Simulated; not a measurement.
# Be4AsP3, r2SCAN: a self-consistent calculation at fixed positions

Program: an electronic-structure code (development build), plane waves with its own PAW datasets. The cell is a crystal's, with a point defect. It was generated, and needn't be a real material.

## Input

Lengths are in Å, energies in eV and positions fractional. Keys for the starting density, mixing and convergence are left out.

```yaml
crystal:
  lattice:
    - [-4.76698, 0.039272, -0.016317]
    - [0.016317, -0.056205, 4.957983]
    - [2.352376, 4.923662, 2.430945]
  atoms:
    - { symbol: Be, position: [0.943484, 0.969301, 0.993262] }
    - { symbol: Be, position: [0.514269, 0.522473, 0.047644] }
    - { symbol: Be, position: [0.78661, 0.741638, 0.501371] }
    - { symbol: Be, position: [0.184976, 0.211448, 0.453922] }
    - { symbol: As, position: [0.716609, 0.264654, 0.498402] }
    - { symbol: P, position: [0.250836, 0.708098, 0.510707] }
    - { symbol: P, position: [0.038791, 0.420081, 0.046139] }
    - { symbol: P, position: [0.484941, 0.984238, 0.924031] }
kpoints:
  mp_grid: { grid: [4, 4, 4], shift: [0.5, 0.5, 0.5] }
magnetization:
  spin_polarized: false
scf:
  occupations: { method: fermi_dirac }
  lower_state_search: "off"
hamiltonian:
  pseudopotentials: { kind: paw }
  xc: r2scan
basis:
  ecutwfc: 500
```

## Result

- Free energy: -7512.3375 eV per cell, -939.0422 eV per atom (its zero depends on the PAW datasets)
- Energy extrapolated to zero smearing: -7512.2865 eV per cell
- Valence electrons: 38
- k-points at the start of the run: 32
- Spin: not polarised

Electrons near each atom are the smooth valence density's integral over a sphere (radii in Å: Be 1.31, As 1.40, P 1.39). The spheres may overlap, only waves up to 11 Å⁻¹ are summed, and the values aren't ionic charges.

| Atom | Electrons |
|---|---|
| Be 1 | 1.83 |
| Be 2 | 1.95 |
| Be 3 | 1.62 |
| Be 4 | 2.10 |
| As 5 | 14.15 |
| P 6 | 4.36 |
| P 7 | 4.49 |
| P 8 | 4.53 |

Long-wave Fourier components of the smooth valence density, as its integral over the cell times exp(-iG·r), in electrons:

| h k l | d, Å | Re | Im |
|---|---|---|---|
| 0 0 1 | 4.970 | -9.75 | 0.03 |
| 0 1 0 | 4.476 | -1.39 | -10.0 |
| 0 1 1 | 4.396 | 0.73 | 10.8 |
| 1 0 0 | 4.325 | -2.01 | 8.22 |
| 1 0 -1 | 4.271 | 2.01 | -7.33 |
| 1 -1 -1 | 3.447 | 8.62 | 5.58 |
| 1 1 0 | 3.425 | 8.61 | 0.68 |
| 1 -1 0 | 2.869 | -11.9 | -1.22 |
| 1 1 -1 | 2.825 | -12.3 | -1.58 |
| 1 1 1 | 2.815 | -12.5 | -2.12 |
| 1 -1 -2 | 2.797 | -11.6 | -0.89 |
| 0 1 -1 | 2.784 | 1.90 | 6.55 |
| 1 0 1 | 2.741 | 1.71 | -9.01 |
| 0 1 2 | 2.726 | -1.11 | -6.07 |

This state isn't known to be the ground state.
